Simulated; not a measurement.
# Ag3Bi3S6, r2SCAN: a self-consistent calculation at fixed positions

Program: an electronic-structure code (development build), plane waves with its own PAW datasets. The cell is a known structure type with other elements put in, then strained and with its atoms displaced. It was generated, and needn't be a real material.

## Input

Lengths are in Å, energies in eV and positions fractional. Keys for the starting density, mixing and convergence are left out.

```yaml
crystal:
  lattice:
    - [4.112796, 2.8e-05, -4.5e-05]
    - [-2.056374, 3.56184, 5.3e-05]
    - [-0.00021, 0.000167, 19.354599]
  atoms:
    - { symbol: Ag, position: [0.000731, 0.995736, 0.997773] }
    - { symbol: Bi, position: [0.990705, 0.990035, 0.499495] }
    - { symbol: Ag, position: [0.338941, 0.660892, 0.674975] }
    - { symbol: Ag, position: [0.641144, 0.317355, 0.329598] }
    - { symbol: Bi, position: [0.33907, 0.674764, 0.15897] }
    - { symbol: Bi, position: [0.682265, 0.330985, 0.837212] }
    - { symbol: S, position: [0.021607, 0.001021, 0.253362] }
    - { symbol: S, position: [0.965998, 0.992282, 0.750164] }
    - { symbol: S, position: [0.337567, 0.669183, 0.921524] }
    - { symbol: S, position: [0.691773, 0.326464, 0.077479] }
    - { symbol: S, position: [0.330932, 0.682296, 0.400795] }
    - { symbol: S, position: [0.639501, 0.307385, 0.595726] }
kpoints:
  mp_grid: { grid: [5, 5, 1], shift: [0.0, 0.0, 0.5] }
magnetization:
  spin_polarized: false
scf:
  occupations: { method: fermi_dirac }
  lower_state_search: "off"
hamiltonian:
  pseudopotentials: { kind: paw }
  xc: r2scan
basis:
  ecutwfc: 500
```

## Result

- Free energy: -65482.7923 eV per cell, -5456.8994 eV per atom (its zero depends on the PAW datasets)
- Energy extrapolated to zero smearing: -65482.7883 eV per cell
- Valence electrons: 138
- k-points at the start of the run: 13
- Spin: not polarised

Electrons near each atom are the smooth valence density's integral over a sphere (radii in Å: Ag 1.40, Bi 1.40, S 1.32). The spheres may overlap, only waves up to 11 Å⁻¹ are summed, and the values aren't ionic charges.

| Atom | Electrons |
|---|---|
| Ag 1 | 17.89 |
| Bi 2 | 12.49 |
| Ag 3 | 17.89 |
| Ag 4 | 17.91 |
| Bi 5 | 12.56 |
| Bi 6 | 12.57 |
| S 7 | 5.20 |
| S 8 | 5.25 |
| S 9 | 5.26 |
| S 10 | 5.27 |
| S 11 | 5.18 |
| S 12 | 5.17 |

Long-wave Fourier components of the smooth valence density, as the integral over the cell of the density times exp(-iG·r), in electrons:

| h k l | d, Å | Re | Im |
|---|---|---|---|
| 0 0 1 | 19.355 | 2.78 | 0.57 |
| 0 0 2 | 9.677 | -1.72 | 1.27 |
| 0 0 3 | 6.452 | 17.7 | -1.65 |
| 0 0 4 | 4.839 | 0.35 | 0.32 |
| 0 0 5 | 3.871 | -6.34 | 2.94 |
| 0 1 0 | 3.562 | 2.29 | 0.20 |
| 1 0 0 | 3.562 | -1.95 | 0.21 |
| 1 -1 0 | 3.562 | -0.21 | 0.41 |
| 0 1 1 | 3.503 | -1.90 | -0.77 |
| 0 1 -1 | 3.503 | 13.4 | 2.45 |
| 1 0 -1 | 3.503 | 3.31 | -1.34 |
| 1 0 1 | 3.503 | 13.5 | 1.83 |
| 1 -1 -1 | 3.503 | 14.6 | 0.87 |
| 1 -1 1 | 3.503 | -4.86 | 0.87 |

This state isn't known to be the ground state.
